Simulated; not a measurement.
# O3PbTi, r2SCAN: a self-consistent calculation at fixed positions

Program: an electronic-structure code (development build), plane waves with its own PAW datasets. The cell is strained, with displaced atoms. It was generated, and needn't be a real material.

## Input

Lengths are in Å, energies in eV and positions fractional. Keys for the starting density, mixing and convergence are left out.

```yaml
crystal:
  lattice:
    - [4.04608886, -0.02385004, 0.01715379]
    - [-0.02385004, 4.01822886, -0.07306777]
    - [0.01816837, -0.07738943, 4.24618089]
  atoms:
    - { symbol: O, position: [0.50161705, 0.0035485, 0.60569924] }
    - { symbol: O, position: [0.00028251, 0.50764354, 0.62657297] }
    - { symbol: O, position: [0.49596829, 0.49790093, 0.1373875] }
    - { symbol: Pb, position: [0.00075089, 0.00620775, 0.00102783] }
    - { symbol: Ti, position: [0.49803987, 0.5036737, 0.5251322] }
kpoints:
  mp_grid: { grid: [5, 5, 4], shift: [0.5, 0.5, 0.0] }
magnetization:
  spin_polarized: true
scf:
  occupations: { method: cold, width: 0.0356 }
hamiltonian:
  pseudopotentials: { kind: paw }
  xc: r2scan
basis:
  ecutwfc: 500
```

## Result

- Free energy: -16135.4926 eV per cell, -3227.0985 eV per atom (its zero depends on the PAW datasets)
- Energy extrapolated to zero smearing: -16135.4926 eV per cell
- Valence electrons: 44
- k-points at the start of the run: 51
- Spin: collinear, with every site's spin moment under 0.01 μB

Electrons near each atom are the smooth valence density's integral over a sphere (radii in Å: O 0.95, Pb 1.40, Ti 1.40). The spheres may overlap, only waves up to 11 Å⁻¹ are summed, and the values aren't ionic charges.

| Atom | Electrons |
|---|---|
| O 1 | 5.68 |
| O 2 | 5.68 |
| O 3 | 5.79 |
| Pb 4 | 11.75 |
| Ti 5 | 12.07 |

Long-wave Fourier components of the smooth valence density, as the integral over the cell of the density times exp(-iG·r), in electrons:

| h k l | d, Å | Re | Im |
|---|---|---|---|
| 0 0 1 | 4.244 | -3.48 | 4.31 |
| 1 0 0 | 4.046 | -4.33 | -0.24 |
| 0 1 0 | 4.016 | -4.33 | -0.11 |
| 0 1 -1 | 2.971 | 11.2 | -2.38 |
| 1 0 1 | 2.940 | 11.7 | 2.62 |
| 1 0 -1 | 2.916 | 11.8 | -2.70 |
| 1 -1 0 | 2.867 | 9.56 | 0.29 |
| 0 1 1 | 2.865 | 10.5 | 1.21 |
| 1 1 0 | 2.834 | 9.46 | 0.15 |
| 1 -1 1 | 2.411 | 8.21 | -6.95 |
| 1 1 -1 | 2.379 | 7.98 | 6.71 |
| 1 -1 -1 | 2.341 | 7.57 | 7.08 |
| 1 1 1 | 2.335 | 7.59 | -7.20 |
| 0 0 2 | 2.122 | 9.79 | -11.4 |

This state isn't known to be the ground state.
